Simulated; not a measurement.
# Mg4Na4As4, r2SCAN: a self-consistent calculation at fixed positions

Program: an electronic-structure code (development build), plane waves with its own PAW datasets. The cell is strained, with displaced atoms. It was generated, and needn't be a real material.

## Input

Lengths are in Å, energies in eV and positions fractional. Keys for the starting density, mixing and convergence are left out.

```yaml
crystal:
  lattice:
    - [8.666916, 0.055167, 0.086518]
    - [0.027584, 4.315118, 0.004105]
    - [0.069829, 0.006626, 6.92025]
  atoms:
    - { symbol: Mg, position: [0.000748, 0.003974, 0.003014] }
    - { symbol: Mg, position: [0.50027, 0.998606, 0.99664] }
    - { symbol: Mg, position: [0.250183, 0.501123, 0.001723] }
    - { symbol: Mg, position: [0.747317, 0.5053, 0.996428] }
    - { symbol: Na, position: [0.253062, 0.00699, 0.659112] }
    - { symbol: Na, position: [0.745468, 0.994053, 0.653416] }
    - { symbol: Na, position: [0.003739, 0.503605, 0.338935] }
    - { symbol: Na, position: [0.499673, 0.489355, 0.350623] }
    - { symbol: As, position: [0.252426, 0.001766, 0.216178] }
    - { symbol: As, position: [0.740931, 0.008257, 0.220244] }
    - { symbol: As, position: [0.005345, 0.5073, 0.773913] }
    - { symbol: As, position: [0.505689, 0.503358, 0.781427] }
kpoints:
  mp_grid: { grid: [2, 4, 3], shift: [0.5, 0.5, 0.0] }
magnetization:
  spin_polarized: false
scf:
  occupations: { method: fermi_dirac }
  lower_state_search: "off"
hamiltonian:
  pseudopotentials: { kind: paw }
  xc: r2scan
basis:
  ecutwfc: 500
```

## Result

- Free energy: -33127.6696 eV per cell, -2760.6391 eV per atom (its zero depends on the PAW datasets)
- Energy extrapolated to zero smearing: -33127.6696 eV per cell
- Valence electrons: 136
- k-points at the start of the run: 12
- Spin: not polarised

Electrons near each atom are the smooth valence density's integral over a sphere (radii in Å: Mg 1.40, Na 1.40, As 1.40). The spheres may overlap, only waves up to 11 Å⁻¹ are summed, and the values aren't ionic charges.

| Atom | Electrons |
|---|---|
| Mg 1 | 9.07 |
| Mg 2 | 9.15 |
| Mg 3 | 9.11 |
| Mg 4 | 9.10 |
| Na 5 | 8.26 |
| Na 6 | 8.26 |
| Na 7 | 8.25 |
| Na 8 | 8.26 |
| As 9 | 14.25 |
| As 10 | 14.23 |
| As 11 | 14.20 |
| As 12 | 14.27 |

Long-wave Fourier components of the smooth valence density, as the integral over the cell of the density times exp(-iG·r), in electrons:

| h k l | d, Å | Re | Im |
|---|---|---|---|
| 1 0 0 | 8.665 | -1.61 | -0.23 |
| 0 0 1 | 6.919 | 28.3 | 0.33 |
| 1 0 1 | 5.461 | -0.54 | -0.40 |
| 1 0 -1 | 5.355 | 0.01 | -0.53 |
| 2 0 0 | 4.332 | 0.04 | -3.60 |
| 0 1 0 | 4.315 | 0.01 | -0.13 |
| 1 1 0 | 3.882 | -1.35 | 0.81 |
| 1 -1 0 | 3.843 | -0.73 | -0.60 |
| 2 0 1 | 3.706 | -0.18 | 20.8 |
| 0 1 1 | 3.664 | -1.03 | -21.0 |
| 0 1 -1 | 3.659 | 2.34 | 21.8 |
| 2 0 -1 | 3.639 | -1.13 | -21.6 |
| 0 0 2 | 3.460 | -21.7 | -0.82 |
| 1 1 1 | 3.401 | 1.30 | -1.68 |

This state isn't known to be the ground state.
